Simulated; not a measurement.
# S4SnAg2Fe, BLYP: a self-consistent calculation at fixed positions

Program: an electronic-structure code (development build), plane waves with its own PAW datasets. The cell is a crystal's, with a point defect. It was generated, and needn't be a real material.

## Input

Lengths are in Å, energies in eV and positions fractional. Keys for the starting density, mixing and convergence are left out.

```yaml
crystal:
  lattice:
    - [0.00381, 5.627509, -0.017025]
    - [5.718354, 0.00381, -0.03435]
    - [2.893876, 2.831914, -5.464091]
  atoms:
    - { symbol: S, position: [0.996071, 0.997311, 0.986455] }
    - { symbol: Sn, position: [0.465721, 0.471063, 0.028657] }
    - { symbol: Ag, position: [0.228216, 0.803427, 0.482701] }
    - { symbol: Ag, position: [0.759758, 0.288771, 0.49546] }
    - { symbol: S, position: [0.385505, 0.350475, 0.753903] }
    - { symbol: S, position: [0.629599, 0.091823, 0.273744] }
    - { symbol: S, position: [0.891515, 0.871502, 0.755453] }
    - { symbol: Fe, position: [0.125072, 0.652605, 0.247213] }
kpoints:
  mp_grid: { grid: [4, 4, 4], shift: [0.5, 0.5, 0.5] }
magnetization:
  spin_polarized: false
scf:
  occupations: { method: fermi_dirac }
  lower_state_search: "off"
hamiltonian:
  pseudopotentials: { kind: paw }
  xc: blyp
total_charge: 1
basis:
  ecutwfc: 420
```

## Result

- Free energy: -29371.1460 eV per cell, -3671.3933 eV per atom (its zero depends on the PAW datasets)
- Energy extrapolated to zero smearing: -29370.9942 eV per cell
- Valence electrons: 91
- k-points at the start of the run: 32
- Spin: not polarised

Electrons near each atom are the smooth valence density's integral over a sphere (radii in Å: S 1.32, Sn 1.40, Ag 1.40, Fe 1.40). The spheres may overlap, only waves up to 11 Å⁻¹ are summed, and the values aren't ionic charges.

| Atom | Electrons |
|---|---|
| S 1 | 5.17 |
| Sn 2 | 12.25 |
| Ag 3 | 18.34 |
| Ag 4 | 18.20 |
| S 5 | 5.35 |
| S 6 | 5.34 |
| S 7 | 5.41 |
| Fe 8 | 15.65 |

Long-wave Fourier components of the smooth valence density, as its integral over the cell times exp(-iG·r), in electrons:

| h k l | d, Å | Re | Im |
|---|---|---|---|
| 0 0 1 | 5.438 | -17.3 | -13.5 |
| 0 1 1 | 5.087 | 1.82 | 5.91 |
| 0 1 0 | 5.036 | -9.06 | 6.30 |
| 1 0 1 | 5.010 | -17.1 | -7.83 |
| 1 0 0 | 4.986 | 3.63 | -8.94 |
| 1 1 1 | 4.013 | -6.67 | 6.32 |
| 1 -1 0 | 4.008 | -23.5 | -11.7 |
| 1 1 2 | 3.249 | 35.4 | -22.8 |
| 1 -1 -1 | 3.233 | 37.4 | -12.0 |
| 1 -1 1 | 3.220 | 35.1 | 29.0 |
| 1 1 0 | 3.210 | 37.7 | 17.2 |
| 0 1 2 | 3.079 | -1.38 | -4.69 |
| 1 0 2 | 3.056 | -8.54 | 8.08 |
| 0 1 -1 | 3.045 | -15.9 | -6.59 |

This state isn't known to be the ground state.
